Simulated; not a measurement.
# P2Sr2Se2Cu2, PBE: a self-consistent calculation at fixed positions

Program: an electronic-structure code (development build), plane waves with its own PAW datasets. The cell is a known structure type with other elements put in, then strained and with its atoms displaced. It was generated, and needn't be a real material.

## Input

Lengths are in Å, energies in eV and positions fractional. Keys for the starting density, mixing and convergence are left out.

```yaml
crystal:
  lattice:
    - [4.283101, -0.007848, -0.064009]
    - [-0.007848, 4.046269, -0.012114]
    - [-0.139299, -0.026362, 9.709359]
  atoms:
    - { symbol: P, position: [0.238917, 0.752711, 0.500442] }
    - { symbol: P, position: [0.77441, 0.260173, 0.492916] }
    - { symbol: Sr, position: [0.262999, 0.246273, 0.158444] }
    - { symbol: Sr, position: [0.751582, 0.755438, 0.834371] }
    - { symbol: Se, position: [0.249005, 0.239853, 0.671582] }
    - { symbol: Se, position: [0.741331, 0.755852, 0.329159] }
    - { symbol: Cu, position: [0.274648, 0.732507, 0.00634] }
    - { symbol: Cu, position: [0.754267, 0.235566, 0.011476] }
kpoints:
  mp_grid: { grid: [4, 5, 2], shift: [0.0, 0.5, 0.5] }
magnetization:
  spin_polarized: false
scf:
  occupations: { method: gaussian, width: 0.1313 }
  lower_state_search: "off"
hamiltonian:
  pseudopotentials: { kind: paw }
  xc: pbe
basis:
  ecutwfc: 420
```

## Result

- Free energy: -32784.0715 eV per cell, -4098.0089 eV per atom (its zero depends on the PAW datasets)
- Energy extrapolated to zero smearing: -32784.0510 eV per cell
- Valence electrons: 100
- k-points at the start of the run: 20
- Spin: not polarised

Electrons near each atom are the smooth valence density's integral over a sphere (radii in Å: P 1.39, Sr 1.40, Se 1.40, Cu 1.40). The spheres may overlap, only waves up to 11 Å⁻¹ are summed, and the values aren't ionic charges.

| Atom | Electrons |
|---|---|
| P 1 | 4.18 |
| P 2 | 4.19 |
| Sr 3 | 8.38 |
| Sr 4 | 8.24 |
| Se 5 | 14.97 |
| Se 6 | 14.98 |
| Cu 7 | 18.60 |
| Cu 8 | 18.58 |

Long-wave Fourier components of the smooth valence density, as its integral over the cell times exp(-iG·r), in electrons:

| h k l | d, Å | Re | Im |
|---|---|---|---|
| 0 0 1 | 9.706 | 22.9 | -2.00 |
| 0 0 2 | 4.853 | 19.3 | -3.75 |
| 1 0 0 | 4.282 | -2.53 | 0.14 |
| 0 1 0 | 4.046 | 1.20 | -0.03 |
| 1 0 -1 | 3.961 | -15.1 | -1.27 |
| 1 0 1 | 3.876 | 9.83 | 1.11 |
| 0 1 -1 | 3.742 | -11.7 | -0.60 |
| 0 1 1 | 3.727 | 10.6 | 0.06 |
| 1 0 -2 | 3.258 | 26.3 | -0.28 |
| 0 0 3 | 3.235 | 38.4 | -6.13 |
| 1 0 2 | 3.165 | -27.7 | -0.23 |
| 0 1 -2 | 3.117 | 26.7 | 0.05 |
| 0 1 2 | 3.099 | -28.9 | -0.47 |
| 1 -1 0 | 2.947 | -1.05 | 5.46 |

This state isn't known to be the ground state.
